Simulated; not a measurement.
# H4S2, r2SCAN: a self-consistent calculation at fixed positions

Program: an electronic-structure code (development build), plane waves with its own PAW datasets. The cell is strained, with displaced atoms. It was generated, and needn't be a real material.

## Input

Lengths are in Å, energies in eV and positions fractional. Keys for the starting density, mixing and convergence are left out.

```yaml
crystal:
  lattice:
    - [-2.821713, -0.007064, 2.795865]
    - [2.730295, 0.024741, 2.704447]
    - [0.031805, 5.60812, 0.017677]
  atoms:
    - { symbol: H, position: [0.00296, 0.491363, 0.256189] }
    - { symbol: H, position: [0.494945, 0.99624, 0.751449] }
    - { symbol: H, position: [0.986925, 0.491688, 0.75251] }
    - { symbol: H, position: [0.492901, 0.000763, 0.240181] }
    - { symbol: S, position: [0.004782, 0.995603, 0.998456] }
    - { symbol: S, position: [0.496619, 0.498228, 0.498272] }
kpoints:
  mp_grid: { grid: [5, 5, 3], shift: [0.5, 0.5, 0.0] }
magnetization:
  spin_polarized: false
scf:
  occupations: { method: cold, width: 0.153 }
  lower_state_search: "off"
hamiltonian:
  pseudopotentials: { kind: paw }
  xc: r2scan
basis:
  ecutwfc: 500
```

## Result

- Free energy: -1866.8822 eV per cell, -311.1470 eV per atom (its zero depends on the PAW datasets)
- Energy extrapolated to zero smearing: -1866.8847 eV per cell
- Valence electrons: 16
- k-points at the start of the run: 38
- Spin: not polarised

Electrons near each atom are the smooth valence density's integral over a sphere (radii in Å: H 0.66, S 1.32). The spheres may overlap, only waves up to 11 Å⁻¹ are summed, and the values aren't ionic charges.

| Atom | Electrons |
|---|---|
| H 1 | 0.38 |
| H 2 | 0.38 |
| H 3 | 0.38 |
| H 4 | 0.38 |
| S 5 | 4.85 |
| S 6 | 4.85 |

Long-wave Fourier components of the smooth valence density, as the integral over the cell of the density times exp(-iG·r), in electrons:

| h k l | d, Å | Re | Im |
|---|---|---|---|
| 0 0 1 | 5.608 | 0.03 | 0.00 |
| 1 0 0 | 3.972 | 0.00 | -0.20 |
| 1 0 -1 | 3.247 | 5.68 | -0.09 |
| 1 0 1 | 3.236 | 5.54 | 0.03 |
| 0 1 1 | 3.189 | 5.54 | 0.16 |
| 0 1 -1 | 3.151 | 5.47 | 0.05 |
| 0 0 2 | 2.804 | 2.50 | 0.10 |
| 1 -1 0 | 2.775 | 2.44 | -0.12 |
| 1 1 0 | 2.749 | 2.38 | -0.08 |
| 1 -1 -1 | 2.498 | -0.05 | -0.11 |
| 1 -1 1 | 2.476 | 0.01 | -0.12 |
| 1 1 1 | 2.475 | 0.03 | -0.06 |
| 1 1 -1 | 2.462 | -0.07 | -0.06 |
| 1 0 -2 | 2.294 | 0.00 | -0.14 |

This state isn't known to be the ground state.
